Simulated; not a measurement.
# Hf3Zr, a composed functional: a self-consistent calculation at fixed positions

Program: an electronic-structure code (development build), plane waves with its own PAW datasets. The cell is a crystal's, with a point defect. It was generated, and needn't be a real material.

## Input

Lengths are in Å, energies in eV and positions fractional. Keys for the starting density, mixing and convergence are left out.

```yaml
crystal:
  lattice:
    - [4.62624, 2.74565, -0.009665]
    - [-1.507031, 2.684942, -0.037421]
    - [0.021957, -0.05569, 4.740436]
  atoms:
    - { symbol: Hf, position: [0.167058, 0.503426, 0.258941] }
    - { symbol: Hf, position: [0.663463, 0.975849, 0.241915] }
    - { symbol: Hf, position: [0.314139, 0.951939, 0.713306] }
    - { symbol: Zr, position: [0.85458, 0.516559, 0.805859] }
kpoints:
  mp_grid: { grid: [4, 6, 4], shift: [0.0, 0.5, 0.0] }
magnetization:
  spin_polarized: false
scf:
  occupations: { method: fermi_dirac }
  lower_state_search: "off"
hamiltonian:
  pseudopotentials: { kind: paw }
  xc:
    exchange: { pbe: { weight: 1.0, kappa: 0.562, mu: 0.2036 } }
    correlation: lyp
basis:
  ecutwfc: 420
```

## Result

- Free energy: -51201.6714 eV per cell, -12800.4179 eV per atom (its zero depends on the PAW datasets)
- Energy extrapolated to zero smearing: -51201.6075 eV per cell
- Valence electrons: 90
- k-points at the start of the run: 48
- Spin: not polarised

Electrons near each atom are the smooth valence density's integral over a sphere (radii in Å: Hf 1.40, Zr 1.40). The spheres may overlap, only waves up to 11 Å⁻¹ are summed, and the values aren't ionic charges.

| Atom | Electrons |
|---|---|
| Hf 1 | 24.40 |
| Hf 2 | 24.29 |
| Hf 3 | 24.34 |
| Zr 4 | 10.47 |

Long-wave Fourier components of the smooth valence density, as its integral over the cell times exp(-iG·r), in electrons:

| h k l | d, Å | Re | Im |
|---|---|---|---|
| 1 0 0 | 5.378 | -3.52 | -13.6 |
| 0 0 1 | 4.739 | -2.04 | -14.0 |
| 1 0 -1 | 3.561 | -9.53 | 10.7 |
| 1 0 1 | 3.550 | 13.9 | 4.98 |
| 0 1 0 | 3.077 | 10.5 | 8.98 |
| 1 1 0 | 2.699 | -23.4 | 6.74 |
| 2 0 0 | 2.689 | -28.1 | -11.5 |
| 1 -1 0 | 2.644 | -27.3 | 11.9 |
| 0 1 -1 | 2.611 | -1.16 | -10.9 |
| 0 1 1 | 2.553 | -5.65 | 9.24 |
| 0 0 2 | 2.370 | -45.0 | -3.51 |
| 1 1 -1 | 2.369 | -41.4 | -9.88 |
| 2 0 -1 | 2.342 | 40.8 | -4.10 |
| 2 0 1 | 2.336 | -36.7 | 2.29 |

This state isn't known to be the ground state.
